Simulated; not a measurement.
# Be2Se2Bi, a composed functional: a self-consistent calculation at fixed positions

Program: an electronic-structure code (development build), plane waves with its own PAW datasets. The cell is a crystal's, with a point defect. It was generated, and needn't be a real material.

## Input

Lengths are in Å, energies in eV and positions fractional. Keys for the starting density, mixing and convergence are left out.

```yaml
crystal:
  lattice:
    - [-2.870062, -0.059863, 2.866356]
    - [2.904768, -0.062393, 2.901062]
    - [-0.002529, 5.696529, -0.122256]
  atoms:
    - { symbol: Be, position: [0.991905, 0.017359, 0.977973] }
    - { symbol: Be, position: [0.504039, 0.484044, 0.49633] }
    - { symbol: Se, position: [0.987794, 0.506015, 0.241544] }
    - { symbol: Se, position: [0.47557, 0.989749, 0.73887] }
    - { symbol: Bi, position: [0.507453, 0.019113, 0.284929] }
kpoints:
  mp_grid: { grid: [5, 5, 3], shift: [0.0, 0.0, 0.0] }
magnetization:
  spin_polarized: false
scf:
  occupations: { method: fermi_dirac }
  lower_state_search: "off"
hamiltonian:
  pseudopotentials: { kind: paw }
  xc: { exchange: r2scan, correlation: pbe }
basis:
  ecutwfc: 500
```

## Result

- Free energy: -23547.8341 eV per cell, -4709.5668 eV per atom (its zero depends on the PAW datasets)
- Energy extrapolated to zero smearing: -23547.7982 eV per cell
- Valence electrons: 51
- k-points at the start of the run: 38
- Spin: not polarised

Electrons near each atom are the smooth valence density's integral over a sphere (radii in Å: Be 1.31, Se 1.40, Bi 1.40). The spheres may overlap, only waves up to 11 Å⁻¹ are summed, and the values aren't ionic charges.

| Atom | Electrons |
|---|---|
| Be 1 | 1.66 |
| Be 2 | 2.02 |
| Se 3 | 15.18 |
| Se 4 | 15.20 |
| Bi 5 | 13.22 |

Long-wave Fourier components of the smooth valence density, as its integral over the cell times exp(-iG·r), in electrons:

| h k l | d, Å | Re | Im |
|---|---|---|---|
| 0 0 1 | 5.693 | -2.89 | -11.9 |
| 0 1 0 | 4.104 | 10.3 | -0.14 |
| 1 0 0 | 4.055 | -10.3 | -0.45 |
| 0 1 -1 | 3.379 | -0.63 | -14.6 |
| 1 0 -1 | 3.350 | 1.58 | 14.4 |
| 0 1 1 | 3.281 | -3.33 | 14.9 |
| 1 0 1 | 3.257 | 7.53 | -14.1 |
| 1 -1 0 | 2.887 | -27.9 | -2.74 |
| 1 1 0 | 2.882 | -27.6 | -1.41 |
| 0 0 2 | 2.846 | -26.9 | 0.78 |
| 1 1 -1 | 2.616 | -1.26 | -6.90 |
| 1 -1 1 | 2.575 | 0.84 | 6.59 |
| 1 -1 -1 | 2.575 | 2.31 | -6.13 |
| 1 1 1 | 2.528 | 4.25 | 6.16 |

This state isn't known to be the ground state.
